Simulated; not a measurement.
# Cs2YCl5TlNa, a composed functional: a self-consistent calculation at fixed positions

Program: an electronic-structure code (development build), plane waves with its own PAW datasets. The cell is a crystal's, with a point defect. It was generated, and needn't be a real material.

## Input

Lengths are in Å, energies in eV and positions fractional. Keys for the starting density, mixing and convergence are left out.

```yaml
crystal:
  lattice:
    - [0.103449, 5.379783, 5.475347]
    - [5.503552, 0.04033, 5.538466]
    - [5.517696, 5.457046, 0.026185]
  atoms:
    - { symbol: Cs, position: [0.20975, 0.293048, 0.267898] }
    - { symbol: Cs, position: [0.763888, 0.769181, 0.732576] }
    - { symbol: "Y", position: [0.964953, 0.007614, 0.035959] }
    - { symbol: Cl, position: [0.782383, 0.197351, 0.256775] }
    - { symbol: Cl, position: [0.255726, 0.727655, 0.223497] }
    - { symbol: Tl, position: [0.272826, 0.752161, 0.75655] }
    - { symbol: Cl, position: [0.748245, 0.250358, 0.742571] }
    - { symbol: Cl, position: [0.206529, 0.261748, 0.759936] }
    - { symbol: Cl, position: [0.766835, 0.758403, 0.249617] }
    - { symbol: Na, position: [0.502392, 0.482871, 0.475003] }
kpoints:
  mp_grid: { grid: [3, 3, 3], shift: [0.5, 0.0, 0.0] }
magnetization:
  spin_polarized: false
scf:
  occupations: { method: fermi_dirac }
  lower_state_search: "off"
hamiltonian:
  pseudopotentials: { kind: paw }
  xc: { exchange: { b88: 0.11, slater: 0.89 }, correlation: lda }
total_charge: -1
basis:
  ecutwfc: 420
```

## Result

- Free energy: -32754.1513 eV per cell, -3275.4151 eV per atom (its zero depends on the PAW datasets)
- Energy extrapolated to zero smearing: -32754.0621 eV per cell
- Valence electrons: 87
- k-points at the start of the run: 14
- Spin: not polarised

Electrons near each atom are the smooth valence density's integral over a sphere (radii in Å: Cs 1.40, Y 1.40, Cl 1.28, Tl 1.40, Na 1.40). The spheres may overlap, only waves up to 11 Å⁻¹ are summed, and the values aren't ionic charges.

| Atom | Electrons |
|---|---|
| Cs 1 | 6.69 |
| Cs 2 | 6.69 |
| Y 3 | 9.21 |
| Cl 4 | 6.37 |
| Cl 5 | 6.24 |
| Tl 6 | 11.39 |
| Cl 7 | 6.20 |
| Cl 8 | 6.21 |
| Cl 9 | 6.26 |
| Na 10 | 8.32 |

Long-wave Fourier components of the smooth valence density, as its integral over the cell times exp(-iG·r), in electrons:

| h k l | d, Å | Re | Im |
|---|---|---|---|
| 1 1 1 | 6.358 | 7.00 | 2.78 |
| 0 0 1 | 6.319 | 0.41 | 2.17 |
| 0 1 0 | 6.295 | 0.93 | 4.44 |
| 1 0 0 | 6.199 | 4.40 | -2.91 |
| 1 1 0 | 5.493 | 20.3 | 3.06 |
| 0 1 1 | 5.457 | 10.5 | 2.03 |
| 1 0 1 | 5.397 | 19.9 | -3.73 |
| 1 2 1 | 3.904 | 8.94 | 1.87 |
| 1 1 2 | 3.880 | 9.22 | -1.02 |
| 0 1 -1 | 3.864 | 16.9 | 1.74 |
| 1 0 -1 | 3.840 | 8.65 | 1.87 |
| 2 1 1 | 3.836 | 17.2 | -2.95 |
| 1 -1 0 | 3.796 | 8.94 | 8.78 |
| 1 2 2 | 3.322 | -2.68 | -7.80 |

This state isn't known to be the ground state.
